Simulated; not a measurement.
# Rh2BaB2, a composed functional: a self-consistent calculation at fixed positions

Program: an electronic-structure code (development build), plane waves with its own PAW datasets. The cell is strained, with displaced atoms. It was generated, and needn't be a real material.

## Input

Lengths are in Å, energies in eV and positions fractional. Keys for the starting density, mixing and convergence are left out.

```yaml
crystal:
  lattice:
    - [-0.087976, 3.812948, -0.045349]
    - [3.794319, -0.087976, 0.0351]
    - [1.80274, 1.927643, -5.582931]
  atoms:
    - { symbol: Rh, position: [0.70746, 0.256708, 0.479056], spin: 1.0 }
    - { symbol: Rh, position: [0.263622, 0.725398, 0.48424], spin: 1.0 }
    - { symbol: Ba, position: [0.969787, 0.965243, 0.006805] }
    - { symbol: B, position: [0.309102, 0.377134, 0.330354] }
    - { symbol: B, position: [0.672903, 0.669889, 0.631579] }
kpoints:
  mp_grid: { grid: [3, 3, 2], shift: [0, 0, 0] }
magnetization:
  spin_polarized: true
scf:
  occupations: { method: fermi_dirac, width: 0.0324 }
hamiltonian:
  pseudopotentials: { kind: paw }
  xc:
    exchange: pbe
    correlation: pbe
    exx: [{ coeff: 0.378, omega: 0.47 }, { coeff: 0.081 }]
basis:
  ecutwfc: 420
```

## Result

The hybrid ran on the mesh above. Its free energy and density were then corrected to a 5×5×3 mesh, by adding the change that a PBE run showed between the two meshes.

- Free energy: -19081.7191 eV per cell, -3816.3438 eV per atom (its zero depends on the PAW datasets)
- Valence electrons: 50
- k-points at the start of the run: 10
- Spin: collinear
- Total spin moment of the cell: about 0.1 μB

Electrons near each atom are the smooth valence density's integral over a sphere (radii in Å: Rh 1.40, Ba 1.40, B 1.15). The spheres may overlap, only waves up to 11 Å⁻¹ are summed, and the values aren't ionic charges. The spin moments are the program's own, from other spheres that don't overlap.

| Atom | Electrons | Spin moment, μB |
|---|---|---|
| Rh 1 | 16.97 | 0.01 |
| Rh 2 | 17.09 | 0.01 |
| Ba 3 | 7.43 | 0.01 |
| B 4 | 3.36 | 0.01 |
| B 5 | 3.08 | 0.01 |

Long-wave Fourier components of the smooth valence density, as its integral over the cell times exp(-iG·r), in electrons:

| h k l | d, Å | Re | Im |
|---|---|---|---|
| 0 0 1 | 5.576 | -25.1 | -4.05 |
| 1 0 1 | 3.630 | 7.51 | 1.35 |
| 0 1 0 | 3.608 | -0.07 | 1.15 |
| 1 0 0 | 3.580 | -1.27 | 0.38 |
| 0 1 1 | 3.570 | 5.47 | 1.18 |
| 0 0 2 | 2.788 | 21.5 | 4.17 |
| 1 -1 0 | 2.751 | -14.0 | -0.23 |
| 1 0 2 | 2.692 | 0.98 | -0.36 |
| 0 1 -1 | 2.678 | 6.92 | -0.03 |
| 0 1 2 | 2.631 | 3.26 | 0.16 |
| 1 0 -1 | 2.630 | 7.58 | 0.37 |
| 1 1 1 | 2.627 | -13.7 | -3.96 |
| 1 -1 1 | 2.496 | 18.5 | 2.15 |
| 1 -1 -1 | 2.439 | 17.6 | -1.50 |

This state isn't known to be the ground state.
